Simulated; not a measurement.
# CuCa2P3, PBE: a self-consistent calculation at fixed positions

Program: an electronic-structure code (development build), plane waves with its own PAW datasets. The system is an isolated atom, molecule or cluster in a periodic box.

## Input

Lengths are in Å, energies in eV and positions fractional. Keys for the starting density, mixing and convergence are left out.

```yaml
crystal:
  lattice:
    - [12.71271, 0.0, 0.0]
    - [0.0, 12.71271, 0.0]
    - [0.0, 0.0, 12.71271]
  atoms:
    - { symbol: Cu, position: [0.5, 0.5, 0.5] }
    - { symbol: Ca, position: [0.349590323, 0.413160953, 0.353545572] }
    - { symbol: P, position: [0.5, 0.326321907, 0.5] }
    - { symbol: P, position: [0.349575281, 0.586865101, 0.5] }
    - { symbol: P, position: [0.650424719, 0.586865101, 0.5] }
    - { symbol: Ca, position: [0.650439762, 0.413160953, 0.353545572] }
kpoints:
  mp_grid: { grid: [1, 1, 1], shift: [0.0, 0.0, 0.0] }
magnetization:
  spin_polarized: false
scf:
  occupations: { method: fermi_dirac }
  lower_state_search: "off"
hamiltonian:
  pseudopotentials: { kind: paw }
  xc: pbe
basis:
  ecutwfc: 420
```

## Result

- Free energy: -12520.5065 eV per cell, -2086.7511 eV per atom (its zero depends on the PAW datasets)
- Energy extrapolated to zero smearing: -12520.3427 eV per cell
- Valence electrons: 54
- k-points at the start of the run: 1
- Spin: not polarised

Electrons near each atom are the smooth valence density's integral over a sphere (radii in Å: Cu 1.40, Ca 1.40, P 1.39). The spheres may overlap, only waves up to 11 Å⁻¹ are summed, and the values aren't ionic charges.

| Atom | Electrons |
|---|---|
| Cu 1 | 18.89 |
| Ca 2 | 8.40 |
| P 3 | 4.28 |
| P 4 | 4.16 |
| P 5 | 4.16 |
| Ca 6 | 8.40 |

Long-wave Fourier components of the smooth valence density, as its integral over the cell times exp(-iG·r), in electrons:

| h k l | d, Å | Re | Im |
|---|---|---|---|
| 0 0 1 | 12.713 | -44.9 | -14.5 |
| 0 1 0 | 12.713 | -45.1 | -8.65 |
| 1 0 0 | 12.713 | -40.4 | 0.00 |
| 0 1 1 | 8.989 | 30.7 | 16.8 |
| 0 1 -1 | 8.989 | 44.9 | -7.01 |
| 1 0 1 | 8.989 | 35.0 | 8.33 |
| 1 0 -1 | 8.989 | 35.0 | -8.33 |
| 1 1 0 | 8.989 | 34.1 | 6.85 |
| 1 -1 0 | 8.989 | 34.1 | -6.85 |
| 1 1 1 | 7.340 | -25.6 | -11.4 |
| 1 1 -1 | 7.340 | -33.9 | 2.28 |
| 1 -1 1 | 7.340 | -33.9 | -2.28 |
| 1 -1 -1 | 7.340 | -25.6 | 11.4 |
| 0 0 2 | 6.356 | 26.0 | 16.2 |

This state isn't known to be the ground state.
